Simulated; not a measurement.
# SnTl2As2Se6, a composed functional: a self-consistent calculation at fixed positions

Program: an electronic-structure code (development build), plane waves with its own PAW datasets. The cell is a known structure type with other elements put in, at an estimated volume, with no exact symmetry. It was generated, and needn't be a real material.

## Input

Lengths are in Å, energies in eV and positions fractional. Keys for the starting density, mixing and convergence are left out.

```yaml
crystal:
  lattice:
    - [6.84484391, 0.03222728, -0.01754128]
    - [-3.39451247, 5.88493988, 0.01601847]
    - [-0.01881196, 0.00897544, 7.36726435]
  atoms:
    - { symbol: Sn, position: [0.00059, 0.024803, 0.972023] }
    - { symbol: Tl, position: [0.362772, 0.677066, 0.408842] }
    - { symbol: Tl, position: [0.678111, 0.327301, 0.606134] }
    - { symbol: As, position: [0.347381, 0.645171, 0.910973] }
    - { symbol: As, position: [0.619793, 0.297217, 0.059212] }
    - { symbol: Se, position: [0.248756, 0.363452, 0.784914] }
    - { symbol: Se, position: [0.668383, 0.85176, 0.748705] }
    - { symbol: Se, position: [0.114511, 0.793653, 0.75122] }
    - { symbol: Se, position: [0.790767, 0.65081, 0.168641] }
    - { symbol: Se, position: [0.299385, 0.123599, 0.233014] }
    - { symbol: Se, position: [0.89481, 0.209216, 0.2083] }
kpoints:
  mp_grid: { grid: [3, 3, 3], shift: [0.0, 0.0, 0.0] }
magnetization:
  spin_polarized: false
scf:
  occupations: { method: fermi_dirac, width: 0.1048 }
  lower_state_search: "off"
hamiltonian:
  pseudopotentials: { kind: paw }
  xc:
    exchange: { pbe: { weight: 1.0, kappa: 1.103, mu: 0.2235 } }
    correlation: pbe
basis:
  ecutwfc: 420
```

## Result

- Free energy: -71519.2137 eV per cell, -6501.7467 eV per atom (its zero depends on the PAW datasets)
- Energy extrapolated to zero smearing: -71519.2087 eV per cell
- Valence electrons: 166
- k-points at the start of the run: 14
- Spin: not polarised

Electrons near each atom are the smooth valence density's integral over a sphere (radii in Å: Sn 1.40, Tl 1.40, As 1.40, Se 1.40). The spheres may overlap, only waves up to 11 Å⁻¹ are summed, and the values aren't ionic charges.

| Atom | Electrons |
|---|---|
| Sn 1 | 12.50 |
| Tl 2 | 11.14 |
| Tl 3 | 11.13 |
| As 4 | 14.77 |
| As 5 | 14.21 |
| Se 6 | 15.75 |
| Se 7 | 15.19 |
| Se 8 | 14.99 |
| Se 9 | 15.16 |
| Se 10 | 15.11 |
| Se 11 | 15.08 |

Long-wave Fourier components of the smooth valence density, as its integral over the cell times exp(-iG·r), in electrons:

| h k l | d, Å | Re | Im |
|---|---|---|---|
| 0 0 1 | 7.367 | 34.2 | 7.42 |
| 1 0 0 | 5.945 | -2.75 | -2.58 |
| 0 1 0 | 5.901 | -1.55 | -1.55 |
| 1 -1 0 | 5.897 | 11.6 | 2.60 |
| 1 0 -1 | 4.634 | -7.00 | 5.96 |
| 1 0 1 | 4.619 | 24.6 | -0.70 |
| 1 -1 -1 | 4.616 | 34.0 | -2.95 |
| 0 1 1 | 4.611 | -21.4 | -10.2 |
| 0 1 -1 | 4.600 | 29.1 | -1.97 |
| 1 -1 1 | 4.591 | -3.19 | 0.05 |
| 0 0 2 | 3.684 | -37.1 | -8.78 |
| 1 1 0 | 3.425 | 21.4 | 0.98 |
| 2 -1 0 | 3.422 | 18.3 | -7.61 |
| 1 -2 0 | 3.397 | 20.5 | -4.47 |

This state isn't known to be the ground state.
